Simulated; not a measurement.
# Cl6Sc2Cs2, Hartree-Fock: a self-consistent calculation at fixed positions

Program: an electronic-structure code (development build), plane waves with its own PAW datasets. The cell matches entry 4343633 of the Crystallography Open Database, at 1.015 times its volume per atom.

## Input

Lengths are in Å, energies in eV and positions fractional. Keys for the starting density, mixing and convergence are left out.

```yaml
crystal:
  lattice:
    - [7.385714, 0.0, 0.0]
    - [-3.692857, 6.39622, 0.0]
    - [0.0, 0.0, 6.074373]
  atoms:
    - { symbol: Cl, position: [0.1611, 0.8389, 0.25] }
    - { symbol: Cl, position: [0.3222, 0.1611, 0.75] }
    - { symbol: Cl, position: [0.1611, 0.3222, 0.25] }
    - { symbol: Cl, position: [0.8389, 0.1611, 0.75] }
    - { symbol: Cl, position: [0.6778, 0.8389, 0.25] }
    - { symbol: Cl, position: [0.8389, 0.6778, 0.75] }
    - { symbol: Sc, position: [0.0, 0.0, 0.0] }
    - { symbol: Sc, position: [0.0, 0.0, 0.5] }
    - { symbol: Cs, position: [0.3333, 0.6667, 0.75] }
    - { symbol: Cs, position: [0.6666, 0.3333, 0.25] }
kpoints:
  mp_grid: { grid: [2, 2, 2], shift: [0, 0, 0] }
magnetization:
  spin_polarized: false
scf:
  occupations: { method: fermi_dirac }
hamiltonian:
  pseudopotentials: { kind: paw }
  xc: hf
total_charge: -2
basis:
  ecutwfc: 420
```

## Result

The hybrid ran on the mesh above. Its free energy and density were then corrected to a 3×3×3 mesh, by adding the change that a PBE run showed between the two meshes.

- Free energy: -21829.8901 eV per cell, -2182.9890 eV per atom (its zero depends on the PAW datasets)
- Valence electrons: 84
- k-points at the start of the run: 6
- Spin: not polarised

Electrons near each atom are the smooth valence density's integral over a sphere (radii in Å: Cl 1.28, Sc 1.40, Cs 1.40). The spheres may overlap, only waves up to 11 Å⁻¹ are summed, and the values aren't ionic charges.

| Atom | Electrons |
|---|---|
| Cl 1 | 6.39 |
| Cl 2 | 6.39 |
| Cl 3 | 6.39 |
| Cl 4 | 6.39 |
| Cl 5 | 6.39 |
| Cl 6 | 6.39 |
| Sc 7 | 9.85 |
| Sc 8 | 9.85 |
| Cs 9 | 6.71 |
| Cs 10 | 6.71 |

Long-wave Fourier components of the smooth valence density, as its integral over the cell times exp(-iG·r), in electrons:

| h k l | d, Å | Re | Im |
|---|---|---|---|
| 0 1 0 | 6.396 | 19.9 | 0.00 |
| 1 0 0 | 6.396 | 19.8 | 0.00 |
| 1 -1 0 | 6.396 | 19.8 | 0.00 |
| 0 1 1 | 4.405 | -0.46 | 0.00 |
| 0 1 -1 | 4.405 | 0.46 | 0.00 |
| 1 0 1 | 4.405 | 0.51 | 0.00 |
| 1 0 -1 | 4.405 | -0.51 | 0.00 |
| 1 -1 1 | 4.405 | -0.51 | 0.00 |
| 1 -1 -1 | 4.405 | 0.51 | 0.00 |
| 1 1 0 | 3.693 | 14.5 | 0.00 |
| 1 -2 0 | 3.693 | 14.5 | 0.00 |
| 2 -1 0 | 3.693 | 14.6 | 0.01 |
| 0 2 0 | 3.198 | -1.11 | 0.00 |
| 2 0 0 | 3.198 | -1.03 | 0.00 |

This state isn't known to be the ground state.
